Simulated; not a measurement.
# Sb4Ni2Na2, PBE: a self-consistent calculation at fixed positions

Program: an electronic-structure code (development build), plane waves with its own PAW datasets. The cell is a known structure type with other elements put in, at an estimated volume. It was generated, and needn't be a real material.

## Input

Lengths are in Å, energies in eV and positions fractional. Keys for the starting density, mixing and convergence are left out.

```yaml
crystal:
  lattice:
    - [4.295181, 0.0, 0.0]
    - [0.0, 4.295181, 0.0]
    - [0.0, 0.0, 9.386809]
  atoms:
    - { symbol: Sb, position: [0.75, 0.25, 0.5] }
    - { symbol: Sb, position: [0.25, 0.75, 0.5] }
    - { symbol: Ni, position: [0.75, 0.25, 0.0] }
    - { symbol: Ni, position: [0.25, 0.75, 0.0] }
    - { symbol: Na, position: [0.25, 0.25, 0.2546] }
    - { symbol: Na, position: [0.75, 0.75, 0.7454] }
    - { symbol: Sb, position: [0.25, 0.25, 0.6545] }
    - { symbol: Sb, position: [0.75, 0.75, 0.3455] }
kpoints:
  mp_grid: { grid: [4, 4, 2], shift: [0.0, 0.0, 0.0] }
magnetization:
  spin_polarized: false
scf:
  occupations: { method: fermi_dirac }
  lower_state_search: "off"
hamiltonian:
  pseudopotentials: { kind: paw }
  xc: pbe
basis:
  ecutwfc: 420
```

## Result

- Free energy: -40578.2185 eV per cell, -5072.2773 eV per atom (its zero depends on the PAW datasets)
- Energy extrapolated to zero smearing: -40578.0275 eV per cell
- Valence electrons: 114
- k-points at the start of the run: 12
- Spin: not polarised

Electrons near each atom are the smooth valence density's integral over a sphere (radii in Å: Sb 1.40, Ni 1.38, Na 1.40). The spheres may overlap, only waves up to 11 Å⁻¹ are summed, and the values aren't ionic charges.

| Atom | Electrons |
|---|---|
| Sb 1 | 13.74 |
| Sb 2 | 13.74 |
| Ni 3 | 16.95 |
| Ni 4 | 16.95 |
| Na 5 | 8.42 |
| Na 6 | 8.42 |
| Sb 7 | 13.56 |
| Sb 8 | 13.56 |

Long-wave Fourier components of the smooth valence density, as its integral over the cell times exp(-iG·r), in electrons:

| h k l | d, Å | Re | Im |
|---|---|---|---|
| 0 0 1 | 9.387 | -9.42 | 0.00 |
| 0 0 2 | 4.693 | 31.5 | 0.00 |
| 0 1 1 | 3.906 | 3.06 | 0.00 |
| 0 1 -1 | 3.906 | -3.06 | 0.00 |
| 1 0 1 | 3.906 | 3.06 | 0.00 |
| 1 0 -1 | 3.906 | -3.06 | 0.00 |
| 0 1 2 | 3.169 | -16.5 | 0.00 |
| 0 1 -2 | 3.169 | 16.5 | 0.00 |
| 1 0 2 | 3.169 | -16.5 | 0.00 |
| 1 0 -2 | 3.169 | 16.5 | 0.00 |
| 0 0 3 | 3.129 | 28.3 | 0.00 |
| 1 1 0 | 3.037 | 13.9 | 0.00 |
| 1 -1 0 | 3.037 | -13.9 | 0.00 |
| 1 1 1 | 2.890 | 19.5 | 0.00 |

This state isn't known to be the ground state.
